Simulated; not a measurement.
# Ca2Ti2Si2O10, a composed functional: a self-consistent calculation at fixed positions

Program: an electronic-structure code (development build), plane waves with its own PAW datasets. The cell matches entry 9001325 of the Crystallography Open Database, at 1.022 times its volume per atom.

## Input

Lengths are in Å, energies in eV and positions fractional. Keys for the starting density, mixing and convergence are left out.

```yaml
crystal:
  lattice:
    - [3.30118783, 4.38613727, 0.0]
    - [3.30118783, -4.38613727, 0.0]
    - [2.88849402, 0.0, -6.50905188]
  atoms:
    - { symbol: Ca, position: [0.1675, 0.8325, 0.25] }
    - { symbol: Ca, position: [0.8325, 0.1675, 0.75] }
    - { symbol: Ti, position: [0.5, 0.5, 0.0] }
    - { symbol: Ti, position: [0.5, 0.5, 0.5] }
    - { symbol: Si, position: [0.183, 0.817, 0.75] }
    - { symbol: Si, position: [0.817, 0.183, 0.25] }
    - { symbol: O, position: [0.5719, 0.4281, 0.75] }
    - { symbol: O, position: [0.4281, 0.5719, 0.25] }
    - { symbol: O, position: [0.252, 0.119, 0.5896] }
    - { symbol: O, position: [0.881, 0.748, 0.9104] }
    - { symbol: O, position: [0.748, 0.881, 0.4104] }
    - { symbol: O, position: [0.119, 0.252, 0.0896] }
    - { symbol: O, position: [0.3924, 0.813, 0.8814] }
    - { symbol: O, position: [0.187, 0.6076, 0.6186] }
    - { symbol: O, position: [0.6076, 0.187, 0.1186] }
    - { symbol: O, position: [0.813, 0.3924, 0.3814] }
kpoints:
  mp_grid: { grid: [4, 4, 3], shift: [0.5, 0.5, 0.5] }
magnetization:
  spin_polarized: false
scf:
  occupations: { method: fermi_dirac }
  lower_state_search: "off"
hamiltonian:
  pseudopotentials: { kind: paw }
  xc:
    exchange: { pbe: { weight: 1.0, kappa: 1.169, mu: 0.2131 } }
    correlation: lda
basis:
  ecutwfc: 420
```

## Result

- Free energy: -15810.2926 eV per cell, -988.1433 eV per atom (its zero depends on the PAW datasets)
- Energy extrapolated to zero smearing: -15810.2926 eV per cell
- Valence electrons: 112
- k-points at the start of the run: 16
- Spin: not polarised

Electrons near each atom are the smooth valence density's integral over a sphere (radii in Å: Ca 1.40, Ti 1.40, Si 1.40, O 0.95). The spheres may overlap, only waves up to 11 Å⁻¹ are summed, and the values aren't ionic charges.

| Atom | Electrons |
|---|---|
| Ca 1 | 8.50 |
| Ca 2 | 8.50 |
| Ti 3 | 11.83 |
| Ti 4 | 11.83 |
| Si 5 | 6.90 |
| Si 6 | 6.90 |
| O 7 | 5.80 |
| O 8 | 5.80 |
| O 9 | 5.88 |
| O 10 | 5.88 |
| O 11 | 5.88 |
| O 12 | 5.88 |
| O 13 | 5.88 |
| O 14 | 5.88 |
| O 15 | 5.88 |
| O 16 | 5.88 |

Long-wave Fourier components of the smooth valence density, as its integral over the cell times exp(-iG·r), in electrons:

| h k l | d, Å | Re | Im |
|---|---|---|---|
| 0 1 0 | 4.972 | -15.9 | 0.00 |
| 1 0 0 | 4.972 | -15.9 | 0.00 |
| 0 1 1 | 4.800 | 3.05 | 0.00 |
| 1 0 1 | 4.800 | -3.05 | 0.00 |
| 1 -1 0 | 4.386 | 10.3 | 0.00 |
| 1 -1 1 | 3.637 | 0.42 | 0.00 |
| 1 -1 -1 | 3.637 | -0.42 | 0.00 |
| 0 1 -1 | 3.436 | 1.46 | 0.00 |
| 1 0 -1 | 3.436 | -1.46 | 0.00 |
| 0 1 2 | 3.269 | -28.2 | 0.00 |
| 1 0 2 | 3.269 | -28.2 | 0.00 |
| 0 0 2 | 3.255 | 0.91 | 0.00 |
| 1 1 0 | 3.017 | 29.1 | 0.00 |
| 1 1 2 | 2.867 | -7.15 | 0.00 |

This state isn't known to be the ground state.
